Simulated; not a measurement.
# PtSr2Br6, r2SCAN: a self-consistent calculation at fixed positions

Program: an electronic-structure code (development build), plane waves with its own PAW datasets. The cell is a known structure type with other elements put in, at an estimated volume. It was generated, and needn't be a real material.

## Input

Lengths are in Å, energies in eV and positions fractional. Keys for the starting density, mixing and convergence are left out.

```yaml
crystal:
  lattice:
    - [0.0, 5.144779, 5.144779]
    - [5.144779, 0.0, 5.144779]
    - [5.144779, 5.144779, 0.0]
  atoms:
    - { symbol: Pt, position: [0.0, 0.0, 0.0] }
    - { symbol: Sr, position: [0.25, 0.25, 0.25] }
    - { symbol: Sr, position: [0.75, 0.75, 0.75] }
    - { symbol: Br, position: [0.76, 0.24, 0.24] }
    - { symbol: Br, position: [0.24, 0.76, 0.24] }
    - { symbol: Br, position: [0.24, 0.76, 0.76] }
    - { symbol: Br, position: [0.76, 0.24, 0.76] }
    - { symbol: Br, position: [0.24, 0.24, 0.76] }
    - { symbol: Br, position: [0.76, 0.76, 0.24] }
kpoints:
  mp_grid: { grid: [3, 3, 3], shift: [0.0, 0.0, 0.0] }
magnetization:
  spin_polarized: false
scf:
  occupations: { method: gaussian, width: 0.2999 }
  lower_state_search: "off"
hamiltonian:
  pseudopotentials: { kind: paw }
  xc: r2scan
basis:
  ecutwfc: 500
```

## Result

- Free energy: -36416.0421 eV per cell, -4046.2269 eV per atom (its zero depends on the PAW datasets)
- Energy extrapolated to zero smearing: -36415.9486 eV per cell
- Valence electrons: 80
- k-points at the start of the run: 4
- Spin: not polarised

Electrons near each atom are the smooth valence density's integral over a sphere (radii in Å: Pt 1.40, Sr 1.40, Br 1.40). The spheres may overlap, only waves up to 11 Å⁻¹ are summed, and the values aren't ionic charges.

| Atom | Electrons |
|---|---|
| Pt 1 | 17.27 |
| Sr 2 | 7.82 |
| Sr 3 | 7.82 |
| Br 4 | 6.18 |
| Br 5 | 6.18 |
| Br 6 | 6.18 |
| Br 7 | 6.18 |
| Br 8 | 6.18 |
| Br 9 | 6.18 |

Long-wave Fourier components of the smooth valence density, as its integral over the cell times exp(-iG·r), in electrons:

| h k l | d, Å | Re | Im |
|---|---|---|---|
| 0 0 1 | 5.941 | 17.7 | 0.00 |
| 0 1 0 | 5.941 | 17.7 | 0.00 |
| 1 0 0 | 5.941 | 17.7 | 0.00 |
| 1 1 1 | 5.941 | 17.7 | 0.00 |
| 0 1 1 | 5.145 | 11.6 | 0.00 |
| 1 0 1 | 5.145 | 11.6 | 0.00 |
| 1 1 0 | 5.145 | 11.6 | 0.00 |
| 0 1 -1 | 3.638 | 16.0 | 0.00 |
| 1 0 -1 | 3.638 | 16.0 | 0.00 |
| 1 1 2 | 3.638 | 16.0 | 0.00 |
| 1 2 1 | 3.638 | 16.0 | 0.00 |
| 1 -1 0 | 3.638 | 16.0 | 0.00 |
| 2 1 1 | 3.638 | 16.0 | 0.00 |
| 0 1 2 | 3.102 | 10.8 | 0.00 |

This state isn't known to be the ground state.
